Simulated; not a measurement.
# AlS3, a composed functional: a self-consistent calculation at fixed positions

Program: an electronic-structure code (development build), plane waves with its own PAW datasets. The system is an isolated atom, molecule or cluster in a periodic box.

## Input

Lengths are in Å, energies in eV and positions fractional. Keys for the starting density, mixing and convergence are left out.

```yaml
crystal:
  lattice:
    - [11.7238, 0.0, 0.0]
    - [0.0, 11.7238, 0.0]
    - [0.0, 0.0, 11.7238]
  atoms:
    - { symbol: Al, position: [0.5, 0.5, 0.5] }
    - { symbol: S, position: [0.675541757, 0.5, 0.5] }
    - { symbol: S, position: [0.412229122, 0.652023621, 0.5] }
    - { symbol: S, position: [0.412229122, 0.347976379, 0.5] }
kpoints:
  mp_grid: { grid: [1, 1, 1], shift: [0, 0, 0] }
magnetization:
  spin_polarized: true
scf:
  occupations: { method: gaussian, width: 0.049 }
hamiltonian:
  pseudopotentials: { kind: paw }
  xc:
    exchange: pbe
    correlation: pbe
    exx: { coeff: 0.231, omega: 0.172 }
basis:
  ecutwfc: 420
```

## Result

- Free energy: -3242.6072 eV per cell, -810.6518 eV per atom (its zero depends on the PAW datasets)
- Energy extrapolated to zero smearing: -3242.6072 eV per cell
- Valence electrons: 21
- k-points at the start of the run: 1
- Spin: collinear
- Total spin moment of the cell: about -1.0 μB

Electrons near each atom are the smooth valence density's integral over a sphere (radii in Å: Al 1.40, S 1.32). The spheres may overlap, only waves up to 11 Å⁻¹ are summed, and the values aren't ionic charges. The spin moments are the program's own, from other spheres that don't overlap.

| Atom | Electrons | Spin moment, μB |
|---|---|---|
| Al 1 | 3.03 | 0.00 |
| S 2 | 5.15 | -0.42 |
| S 3 | 5.15 | -0.42 |
| S 4 | 5.15 | 0.38 |

Long-wave Fourier components of the smooth valence density, as its integral over the cell times exp(-iG·r), in electrons:

| h k l | d, Å | Re | Im |
|---|---|---|---|
| 0 0 1 | 11.724 | -19.7 | 0.00 |
| 0 1 0 | 11.724 | -14.8 | -0.01 |
| 1 0 0 | 11.724 | -14.8 | -0.91 |
| 0 1 1 | 8.290 | 13.9 | 0.01 |
| 0 1 -1 | 8.290 | 13.9 | -0.01 |
| 1 0 1 | 8.290 | 13.9 | 0.84 |
| 1 0 -1 | 8.290 | 13.9 | 0.87 |
| 1 1 0 | 8.290 | 10.0 | -1.58 |
| 1 -1 0 | 8.290 | 10.0 | -1.60 |
| 1 1 1 | 6.769 | -9.33 | 1.50 |
| 1 1 -1 | 6.769 | -9.39 | 1.49 |
| 1 -1 1 | 6.769 | -9.37 | 1.49 |
| 1 -1 -1 | 6.769 | -9.35 | 1.51 |
| 0 0 2 | 5.862 | 16.2 | 0.00 |

This state isn't known to be the ground state.
